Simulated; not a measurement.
# Si2Fe2O6, a composed functional: a self-consistent calculation at fixed positions

Program: an electronic-structure code (development build), plane waves with its own PAW datasets. The cell is a known structure type with other elements put in, at an estimated volume. It was generated, and needn't be a real material.

## Input

Lengths are in Å, energies in eV and positions fractional. Keys for the starting density, mixing and convergence are left out.

```yaml
crystal:
  lattice:
    - [2.502642, 4.3347, 0.0]
    - [-2.502642, 4.3347, 0.0]
    - [0.0, -2.8898, 5.227093]
  atoms:
    - { symbol: Si, position: [0.25, 0.25, 0.75] }
    - { symbol: Si, position: [0.75, 0.75, 0.25] }
    - { symbol: Fe, position: [0.0, 0.0, 0.0] }
    - { symbol: Fe, position: [0.5, 0.5, 0.5] }
    - { symbol: O, position: [0.5481, 0.9519, 0.75] }
    - { symbol: O, position: [0.25, 0.5481, 0.75] }
    - { symbol: O, position: [0.9519, 0.25, 0.75] }
    - { symbol: O, position: [0.4519, 0.0481, 0.25] }
    - { symbol: O, position: [0.75, 0.4519, 0.25] }
    - { symbol: O, position: [0.0481, 0.75, 0.25] }
kpoints:
  mp_grid: { grid: [4, 4, 4], shift: [0.0, 0.0, 0.5] }
magnetization:
  spin_polarized: false
scf:
  occupations: { method: cold, width: 0.2051 }
  lower_state_search: "off"
hamiltonian:
  pseudopotentials: { kind: paw }
  xc: { exchange: { pbe: 0.69, rpbe: 0.31 }, correlation: pbe }
basis:
  ecutwfc: 420
```

## Result

- Free energy: -13642.5048 eV per cell, -1364.2505 eV per atom (its zero depends on the PAW datasets)
- Energy extrapolated to zero smearing: -13642.5048 eV per cell
- Valence electrons: 76
- k-points at the start of the run: 10
- Spin: not polarised

Electrons near each atom are the smooth valence density's integral over a sphere (radii in Å: Si 1.40, Fe 1.40, O 0.95). The spheres may overlap, only waves up to 11 Å⁻¹ are summed, and the values aren't ionic charges.

| Atom | Electrons |
|---|---|
| Si 1 | 8.10 |
| Si 2 | 8.10 |
| Fe 3 | 15.27 |
| Fe 4 | 15.27 |
| O 5 | 5.87 |
| O 6 | 5.87 |
| O 7 | 5.87 |
| O 8 | 5.87 |
| O 9 | 5.87 |
| O 10 | 5.87 |

Long-wave Fourier components of the smooth valence density, as the integral over the cell of the density times exp(-iG·r), in electrons:

| h k l | d, Å | Re | Im |
|---|---|---|---|
| 0 1 -1 | 3.794 | 18.1 | 0.00 |
| 1 0 -1 | 3.794 | 18.1 | 0.00 |
| 1 1 0 | 3.794 | 18.1 | 0.00 |
| 0 1 1 | 2.908 | 27.7 | 0.00 |
| 1 0 1 | 2.908 | 27.7 | 0.00 |
| 1 1 -2 | 2.908 | 27.7 | 0.00 |
| 0 0 2 | 2.614 | -5.08 | 0.00 |
| 1 2 -1 | 2.503 | 9.95 | 0.00 |
| 2 1 -1 | 2.503 | 9.95 | 0.00 |
| 1 -1 0 | 2.503 | 9.95 | 0.00 |
| 1 2 -2 | 2.257 | 17.5 | 0.00 |
| 2 1 -2 | 2.257 | -17.5 | 0.00 |
| 1 2 0 | 2.257 | -17.5 | 0.00 |
| 1 -1 1 | 2.257 | -17.5 | 0.00 |

This state isn't known to be the ground state. Spin polarisation was switched off, and a magnetic state may lie much lower.
